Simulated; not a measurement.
# Pb2O2Yb6, r2SCAN: a self-consistent calculation at fixed positions

Program: an electronic-structure code (development build), plane waves with its own PAW datasets. The cell matches entry 1535983 of the Crystallography Open Database, at 1.002 times its volume per atom.

## Input

Lengths are in Å, energies in eV and positions fractional. Keys for the starting density, mixing and convergence are left out.

```yaml
crystal:
  lattice:
    - [4.861968, 0.0, 0.0]
    - [0.0, 4.861968, 0.0]
    - [0.0, 0.0, 9.723936]
  atoms:
    - { symbol: Pb, position: [0.0, 0.0, 0.0] }
    - { symbol: Pb, position: [0.0, 0.0, 0.5] }
    - { symbol: O, position: [0.5, 0.5, 0.25] }
    - { symbol: O, position: [0.5, 0.5, 0.75] }
    - { symbol: Yb, position: [0.0, 0.5, 0.25] }
    - { symbol: Yb, position: [0.0, 0.5, 0.75] }
    - { symbol: Yb, position: [0.5, 0.0, 0.25] }
    - { symbol: Yb, position: [0.5, 0.0, 0.75] }
    - { symbol: Yb, position: [0.5, 0.5, 0.0] }
    - { symbol: Yb, position: [0.5, 0.5, 0.5] }
kpoints:
  mp_grid: { grid: [4, 4, 2], shift: [0.0, 0.0, 0.0] }
magnetization:
  spin_polarized: true
  magnetic_field: 90.22
scf:
  occupations: { method: fermi_dirac }
hamiltonian:
  pseudopotentials: { kind: paw }
  xc: r2scan
basis:
  ecutwfc: 500
```

## Result

- Free energy: -107825.7155 eV per cell, -10782.5716 eV per atom (its zero depends on the PAW datasets)
- Energy extrapolated to zero smearing: -107825.5799 eV per cell
- Valence electrons: 184
- k-points at the start of the run: 12
- Spin: collinear, with every site's spin moment under 0.01 μB

Electrons near each atom are the smooth valence density's integral over a sphere (radii in Å: Pb 1.40, O 0.95, Yb 1.40). The spheres may overlap, only waves up to 11 Å⁻¹ are summed, and the values aren't ionic charges.

| Atom | Electrons |
|---|---|
| Pb 1 | 12.19 |
| Pb 2 | 12.19 |
| O 3 | 5.70 |
| O 4 | 5.70 |
| Yb 5 | 22.10 |
| Yb 6 | 22.10 |
| Yb 7 | 22.10 |
| Yb 8 | 22.10 |
| Yb 9 | 22.10 |
| Yb 10 | 22.10 |

Long-wave Fourier components of the smooth valence density, as its integral over the cell times exp(-iG·r), in electrons:

| h k l | d, Å | Re | Im |
|---|---|---|---|
| 0 0 2 | 4.862 | -29.5 | 0.00 |
| 0 1 0 | 4.862 | -29.5 | 0.00 |
| 1 0 0 | 4.862 | -29.5 | 0.00 |
| 0 1 2 | 3.438 | -8.52 | 0.00 |
| 0 1 -2 | 3.438 | -8.52 | 0.00 |
| 1 0 2 | 3.438 | -8.52 | 0.00 |
| 1 0 -2 | 3.438 | -8.52 | 0.00 |
| 1 1 0 | 3.438 | -8.52 | 0.00 |
| 1 -1 0 | 3.438 | -8.52 | 0.00 |
| 1 1 2 | 2.807 | 100 | 0.00 |
| 1 1 -2 | 2.807 | 100 | 0.00 |
| 1 -1 2 | 2.807 | 100 | 0.00 |
| 1 -1 -2 | 2.807 | 100 | 0.00 |
| 0 0 4 | 2.431 | 105 | 0.00 |

This state isn't known to be the ground state.
